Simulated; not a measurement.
# YbP2Ni2, r2SCAN: a self-consistent calculation at fixed positions

Program: an electronic-structure code (development build), plane waves with its own PAW datasets. The cell is strained, with displaced atoms. It was generated, and needn't be a real material.

## Input

Lengths are in Å, energies in eV and positions fractional. Keys for the starting density, mixing and convergence are left out.

```yaml
crystal:
  lattice:
    - [-0.001535, 3.798274, -0.004413]
    - [3.804472, -0.001535, 0.008318]
    - [1.891352, 1.903737, -4.614298]
  atoms:
    - { symbol: Yb, position: [0.005078, 0.012419, 0.007188] }
    - { symbol: P, position: [0.377079, 0.346331, 0.235705] }
    - { symbol: P, position: [0.577162, 0.64674, 0.736401] }
    - { symbol: Ni, position: [0.716582, 0.221342, 0.494048] }
    - { symbol: Ni, position: [0.241306, 0.75368, 0.472164] }
kpoints:
  mp_grid: { grid: [5, 5, 4], shift: [0.5, 0.5, 0.5] }
magnetization:
  spin_polarized: false
scf:
  occupations: { method: fermi_dirac }
  lower_state_search: "off"
hamiltonian:
  pseudopotentials: { kind: paw }
  xc: r2scan
basis:
  ecutwfc: 500
```

## Result

- Free energy: -27019.3956 eV per cell, -5403.8791 eV per atom (its zero depends on the PAW datasets)
- Energy extrapolated to zero smearing: -27019.3377 eV per cell
- Valence electrons: 70
- k-points at the start of the run: 50
- Spin: not polarised

Electrons near each atom are the smooth valence density's integral over a sphere (radii in Å: Yb 1.40, P 1.39, Ni 1.38). The spheres may overlap, only waves up to 11 Å⁻¹ are summed, and the values aren't ionic charges.

| Atom | Electrons |
|---|---|
| Yb 1 | 22.26 |
| P 2 | 5.37 |
| P 3 | 5.33 |
| Ni 4 | 18.47 |
| Ni 5 | 18.45 |

Long-wave Fourier components of the smooth valence density, as the integral over the cell of the density times exp(-iG·r), in electrons:

| h k l | d, Å | Re | Im |
|---|---|---|---|
| 0 0 1 | 4.616 | -11.5 | -4.27 |
| 0 1 0 | 3.523 | 18.1 | -1.24 |
| 1 0 1 | 3.515 | 15.4 | -1.99 |
| 0 1 1 | 3.512 | 13.0 | -2.83 |
| 1 0 0 | 3.510 | 11.8 | -1.45 |
| 1 -1 0 | 2.689 | -7.98 | -0.36 |
| 1 1 1 | 2.687 | -6.69 | -9.72 |
| 0 1 -1 | 2.398 | 11.5 | -0.45 |
| 1 0 2 | 2.394 | 16.7 | -0.75 |
| 1 0 -1 | 2.388 | 18.6 | 0.34 |
| 0 1 2 | 2.388 | 14.0 | -2.39 |
| 1 -1 1 | 2.328 | 36.4 | 3.63 |
| 1 1 0 | 2.324 | 36.3 | 3.37 |
| 1 1 2 | 2.321 | 34.8 | 6.96 |

This state isn't known to be the ground state. Spin polarisation was switched off, and a magnetic state may lie much lower.
